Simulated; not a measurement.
# PrTl2, a composed functional: a self-consistent calculation at fixed positions

Program: an electronic-structure code (development build), plane waves with its own PAW datasets. The cell is a known structure type with other elements put in, at an estimated volume. It was generated, and needn't be a real material.

## Input

Lengths are in Å, energies in eV and positions fractional. Keys for the starting density, mixing and convergence are left out.

```yaml
crystal:
  lattice:
    - [0.0, 3.8701, 3.8701]
    - [3.8701, 0.0, 3.8701]
    - [3.8701, 3.8701, 0.0]
  atoms:
    - { symbol: Pr, position: [0.0, 0.0, 0.0] }
    - { symbol: Tl, position: [0.25, 0.25, 0.25] }
    - { symbol: Tl, position: [0.75, 0.75, 0.75] }
kpoints:
  mp_grid: { grid: [2, 2, 2], shift: [0, 0, 0] }
magnetization:
  spin_polarized: false
scf:
  occupations: { method: gaussian, width: 0.0512 }
hamiltonian:
  pseudopotentials: { kind: paw }
  xc:
    exchange: hjs_pbesol
    correlation: pbesol
    exx: { coeff: 0.321, omega: 0.178 }
basis:
  ecutwfc: 420
```

## Result

The hybrid ran on the mesh above. Its free energy and density were then corrected to a 4×4×4 mesh, by adding the change that a PBEsol run showed between the two meshes.

- Free energy: -29573.8285 eV per cell, -9857.9428 eV per atom (its zero depends on the PAW datasets)
- Valence electrons: 39
- k-points at the start of the run: 3
- Spin: not polarised

Electrons near each atom are the smooth valence density's integral over a sphere (radii in Å: Pr 1.40, Tl 1.40). The spheres may overlap, only waves up to 11 Å⁻¹ are summed, and the values aren't ionic charges.

| Atom | Electrons |
|---|---|
| Pr 1 | 10.23 |
| Tl 2 | 11.27 |
| Tl 3 | 11.27 |

Long-wave Fourier components of the smooth valence density, as its integral over the cell times exp(-iG·r), in electrons:

| h k l | d, Å | Re | Im |
|---|---|---|---|
| 0 1 0 | 4.469 | 8.26 | 0.00 |
| 1 0 0 | 4.469 | 8.26 | 0.00 |
| 0 0 1 | 4.469 | 8.26 | 0.00 |
| 1 1 1 | 4.469 | 8.26 | 0.00 |
| 1 1 0 | 3.870 | -10.0 | 0.00 |
| 0 1 1 | 3.870 | -10.0 | 0.00 |
| 1 0 1 | 3.870 | -10.0 | 0.00 |
| 0 1 -1 | 2.737 | 17.2 | 0.00 |
| 1 0 -1 | 2.737 | 17.2 | 0.00 |
| 1 2 1 | 2.737 | 17.2 | 0.00 |
| 1 -1 0 | 2.737 | 17.2 | 0.00 |
| 2 1 1 | 2.737 | 17.2 | 0.00 |
| 1 1 2 | 2.737 | 17.2 | 0.00 |
| 0 2 1 | 2.334 | 3.58 | 0.00 |

A later search on this cell and these settings reached a state 139 meV per atom lower, so the state above isn't the ground state.
